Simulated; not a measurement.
# Li2SnCu, r2SCAN: a self-consistent calculation at fixed positions

Program: an electronic-structure code (development build), plane waves with its own PAW datasets. The cell is a known structure type with other elements put in, then strained and with its atoms displaced. It was generated, and needn't be a real material.

## Input

Lengths are in Å, energies in eV and positions fractional. Keys for the starting density, mixing and convergence are left out.

```yaml
crystal:
  lattice:
    - [1.2e-05, 3.219599, 3.2277]
    - [3.116016, 0.032455, 3.195257]
    - [3.135404, 3.206544, 0.013067]
  atoms:
    - { symbol: Li, position: [0.206078, 0.317666, 0.19277] }
    - { symbol: Li, position: [0.735183, 0.7227, 0.728246] }
    - { symbol: Sn, position: [0.430965, 0.47616, 0.585232] }
    - { symbol: Cu, position: [0.923515, 0.011248, 0.058602] }
kpoints:
  mp_grid: { grid: [5, 5, 5], shift: [0.0, 0.0, 0.0] }
magnetization:
  spin_polarized: false
scf:
  occupations: { method: methfessel_paxton, width: 0.163 }
  lower_state_search: "off"
hamiltonian:
  pseudopotentials: { kind: paw }
  xc: r2scan
basis:
  ecutwfc: 500
```

## Result

- Free energy: -13080.0210 eV per cell, -3270.0053 eV per atom (its zero depends on the PAW datasets)
- Energy extrapolated to zero smearing: -13080.0209 eV per cell
- Valence electrons: 39
- k-points at the start of the run: 63
- Spin: not polarised

Electrons near each atom are the smooth valence density's integral over a sphere (radii in Å: Li 1.40, Sn 1.40, Cu 1.40). The spheres may overlap, only waves up to 11 Å⁻¹ are summed, and the values aren't ionic charges.

| Atom | Electrons |
|---|---|
| Li 1 | 3.12 |
| Li 2 | 3.00 |
| Sn 3 | 12.34 |
| Cu 4 | 18.28 |

Long-wave Fourier components of the smooth valence density, as the integral over the cell of the density times exp(-iG·r), in electrons:

| h k l | d, Å | Re | Im |
|---|---|---|---|
| 1 1 1 | 3.683 | 6.64 | 0.32 |
| 1 0 0 | 3.683 | 5.73 | 3.37 |
| 0 0 1 | 3.664 | 7.01 | -0.71 |
| 0 1 0 | 3.634 | 5.10 | -2.37 |
| 1 1 0 | 3.205 | 17.2 | 10.5 |
| 1 0 1 | 3.197 | 20.0 | -0.81 |
| 0 1 1 | 3.126 | 17.5 | -9.99 |
| 2 1 1 | 2.280 | 19.0 | 10.5 |
| 0 1 -1 | 2.247 | 19.2 | 6.41 |
| 1 0 -1 | 2.244 | 14.7 | 14.0 |
| 1 1 2 | 2.242 | 19.6 | -5.14 |
| 1 2 1 | 2.231 | 21.0 | 1.32 |
| 1 -1 0 | 2.228 | 19.0 | 9.02 |
| 2 1 0 | 1.937 | 4.73 | 4.51 |

This state isn't known to be the ground state.
